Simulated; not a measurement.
# Rb2NaCrF6, a composed functional: a self-consistent calculation at fixed positions

Program: an electronic-structure code (development build), plane waves with its own PAW datasets. The cell is a slab in vacuum. It was generated, and needn't be a real material.

## Input

Lengths are in Å, energies in eV and positions fractional. Keys for the starting density, mixing and convergence are left out.

```yaml
crystal:
  lattice:
    - [6.030816, 0.0, 0.0]
    - [3.128799, -5.213699, 0.0]
    - [0.0, 0.0, 20.87844846]
  atoms:
    - { symbol: Rb, position: [0.297559, 0.288415, 0.41949258] }
    - { symbol: Rb, position: [0.929792, 0.981939, 0.53183477] }
    - { symbol: Na, position: [0.604624, 0.648167, 0.47568963] }
    - { symbol: Cr, position: [0.250357, 0.322291, 0.59288163] }
    - { symbol: F, position: [0.80124, 0.304628, 0.41022392] }
    - { symbol: F, position: [0.41628, 0.472725, 0.53903831] }
    - { symbol: F, position: [0.420304, 0.99677, 0.53555136] }
    - { symbol: F, position: [0.795965, 0.802758, 0.41275381] }
    - { symbol: F, position: [0.274741, 0.799102, 0.40711838] }
    - { symbol: F, position: [0.968626, 0.492059, 0.53580616] }
kpoints:
  mp_grid: { grid: [4, 4, 1], shift: [0.0, 0.5, 0.0] }
magnetization:
  spin_polarized: false
scf:
  occupations: { method: fermi_dirac }
  lower_state_search: "off"
hamiltonian:
  pseudopotentials: { kind: paw }
  xc: { exchange: { slater: 0.77, rpw86: 0.23 }, correlation: lda }
efield:
  axis: 3
  dipole_correction: true
basis:
  ecutwfc: 420
```

## Result

- Free energy: -16048.9397 eV per cell, -1604.8940 eV per atom (its zero depends on the PAW datasets)
- Energy extrapolated to zero smearing: -16048.6187 eV per cell
- Valence electrons: 83
- k-points at the start of the run: 8
- Spin: not polarised

Electrons near each atom are the smooth valence density's integral over a sphere (radii in Å: Rb 1.40, Na 1.40, Cr 1.40, F 0.96). The spheres may overlap, only waves up to 11 Å⁻¹ are summed, and the values aren't ionic charges.

| Atom | Electrons |
|---|---|
| Rb 1 | 7.43 |
| Rb 2 | 7.43 |
| Na 3 | 8.52 |
| Cr 4 | 13.21 |
| F 5 | 6.51 |
| F 6 | 6.63 |
| F 7 | 6.63 |
| F 8 | 6.52 |
| F 9 | 6.50 |
| F 10 | 6.66 |

Long-wave Fourier components of the smooth valence density, as the integral over the cell of the density times exp(-iG·r), in electrons:

| h k l | d, Å | Re | Im |
|---|---|---|---|
| 0 0 1 | 20.878 | -74.7 | -2.93 |
| 0 0 2 | 10.439 | 52.9 | 3.98 |
| 0 0 3 | 6.960 | -24.9 | -1.90 |
| 1 1 0 | 5.269 | -12.1 | 0.36 |
| 0 0 4 | 5.220 | -0.65 | -3.31 |
| 0 1 0 | 5.214 | -9.42 | -4.88 |
| 1 0 0 | 5.171 | -4.31 | -9.52 |
| 1 1 1 | 5.109 | 5.67 | -6.30 |
| 1 1 -1 | 5.109 | 15.3 | 7.08 |
| 0 1 1 | 5.058 | 15.8 | 0.56 |
| 0 1 -1 | 5.058 | 1.28 | 6.07 |
| 1 0 1 | 5.019 | 12.3 | 7.71 |
| 1 0 -1 | 5.019 | -3.51 | 7.28 |
| 1 1 2 | 4.704 | 1.88 | 8.49 |

This state isn't known to be the ground state. Spin polarisation was switched off, and a magnetic state may lie much lower.
